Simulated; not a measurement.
# In2S2, PBE: a self-consistent calculation at fixed positions

Program: an electronic-structure code (development build), plane waves with its own PAW datasets. The cell is a known structure type with other elements put in, then strained and with its atoms displaced. It was generated, and needn't be a real material.

## Input

Lengths are in Å, energies in eV and positions fractional. Keys for the starting density, mixing and convergence are left out.

```yaml
crystal:
  lattice:
    - [3.977915, -0.000479, 0.006259]
    - [-1.989373, 3.398543, -0.009473]
    - [0.010085, -0.011803, 6.376811]
  atoms:
    - { symbol: In, position: [0.324546, 0.656522, 0.983722] }
    - { symbol: In, position: [0.656, 0.311872, 0.503219] }
    - { symbol: S, position: [0.314791, 0.647004, 0.366856] }
    - { symbol: S, position: [0.623348, 0.303866, 0.877368] }
kpoints:
  mp_grid: { grid: [5, 5, 3], shift: [0.5, 0.0, 0.0] }
magnetization:
  spin_polarized: false
scf:
  occupations: { method: fermi_dirac }
  lower_state_search: "off"
hamiltonian:
  pseudopotentials: { kind: paw }
  xc: pbe
basis:
  ecutwfc: 420
```

## Result

- Free energy: -12998.4053 eV per cell, -3249.6013 eV per atom (its zero depends on the PAW datasets)
- Energy extrapolated to zero smearing: -12998.3619 eV per cell
- Valence electrons: 38
- k-points at the start of the run: 38
- Spin: not polarised

Electrons near each atom are the smooth valence density's integral over a sphere (radii in Å: In 1.40, S 1.32). The spheres may overlap, only waves up to 11 Å⁻¹ are summed, and the values aren't ionic charges.

| Atom | Electrons |
|---|---|
| In 1 | 11.82 |
| In 2 | 11.73 |
| S 3 | 5.55 |
| S 4 | 5.66 |

Long-wave Fourier components of the smooth valence density, as its integral over the cell times exp(-iG·r), in electrons:

| h k l | d, Å | Re | Im |
|---|---|---|---|
| 0 0 1 | 6.377 | 0.18 | 1.14 |
| 1 -1 0 | 3.433 | -11.7 | 0.22 |
| 1 0 0 | 3.433 | -12.0 | -1.23 |
| 0 1 0 | 3.398 | -10.7 | -1.24 |
| 0 0 2 | 3.188 | 15.5 | 7.11 |
| 1 -1 1 | 3.029 | 3.46 | 9.31 |
| 1 0 1 | 3.024 | -2.41 | -11.0 |
| 1 0 -1 | 3.022 | 2.73 | -9.07 |
| 1 -1 -1 | 3.017 | -2.27 | 9.85 |
| 0 1 -1 | 3.004 | -3.68 | 9.93 |
| 0 1 1 | 2.994 | 1.94 | 10.1 |
| 1 -1 2 | 2.342 | -7.23 | -1.86 |
| 1 0 2 | 2.337 | -4.25 | -2.17 |
| 1 0 -2 | 2.335 | -7.40 | 1.98 |

This state isn't known to be the ground state.
